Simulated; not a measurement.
# Nb2P2, HSE06: a self-consistent calculation at fixed positions

Program: an electronic-structure code (development build), plane waves with its own PAW datasets. The cell is strained, with displaced atoms. It was generated, and needn't be a real material.

## Input

Lengths are in Å, energies in eV and positions fractional. Keys for the starting density, mixing and convergence are left out.

```yaml
crystal:
  lattice:
    - [-0.01011, 3.331582, 0.08152]
    - [3.439087, -0.01011, -0.052443]
    - [1.804233, 1.521232, -5.793507]
  atoms:
    - { symbol: Nb, position: [0.997987, 0.013525, 0.000169], spin: 1.0 }
    - { symbol: Nb, position: [0.766359, 0.260675, 0.495706], spin: 1.0 }
    - { symbol: P, position: [0.495823, 0.49707, 0.987849] }
    - { symbol: P, position: [0.230153, 0.753589, 0.509999] }
kpoints:
  mp_grid: { grid: [3, 3, 2], shift: [0, 0, 0] }
magnetization:
  spin_polarized: true
scf:
  occupations: { method: fermi_dirac, width: 0.021 }
hamiltonian:
  pseudopotentials: { kind: paw }
  xc: hse06
basis:
  ecutwfc: 420
```

## Result

The hybrid ran on the mesh above. Its free energy and density were then corrected to a 6×6×3 mesh, by adding the change that a PBE run showed between the two meshes.

- Free energy: -10622.1152 eV per cell, -2655.5288 eV per atom (its zero depends on the PAW datasets)
- Valence electrons: 36
- k-points at the start of the run: 10
- Spin: collinear
- Total spin moment of the cell: about -0.1 μB

Electrons near each atom are the smooth valence density's integral over a sphere (radii in Å: Nb 1.40, P 1.39). The spheres may overlap, only waves up to 11 Å⁻¹ are summed, and the values aren't ionic charges. The spin moments are the program's own, from other spheres that don't overlap.

| Atom | Electrons | Spin moment, μB |
|---|---|---|
| Nb 1 | 11.57 | 0.05 |
| Nb 2 | 11.57 | 0.04 |
| P 3 | 5.05 | -0.01 |
| P 4 | 5.06 | -0.01 |

Long-wave Fourier components of the smooth valence density, as its integral over the cell times exp(-iG·r), in electrons:

| h k l | d, Å | Re | Im |
|---|---|---|---|
| 0 0 1 | 5.801 | 0.01 | 0.22 |
| 0 1 1 | 3.324 | 5.46 | 4.49 |
| 0 1 0 | 3.269 | 4.82 | -5.99 |
| 1 0 0 | 3.241 | 6.32 | 5.28 |
| 1 0 1 | 3.159 | 4.49 | -5.26 |
| 0 0 2 | 2.900 | 16.3 | 0.38 |
| 0 1 2 | 2.609 | 4.51 | -5.17 |
| 1 0 -1 | 2.585 | 3.44 | -4.25 |
| 0 1 -1 | 2.531 | 4.80 | 3.83 |
| 1 0 2 | 2.465 | 4.46 | 4.01 |
| 1 -1 0 | 2.397 | -0.02 | 0.55 |
| 1 1 1 | 2.386 | 0.02 | 0.42 |
| 1 -1 -1 | 2.261 | 10.4 | 0.26 |
| 1 1 0 | 2.217 | 9.94 | -0.96 |

This state isn't known to be the ground state.
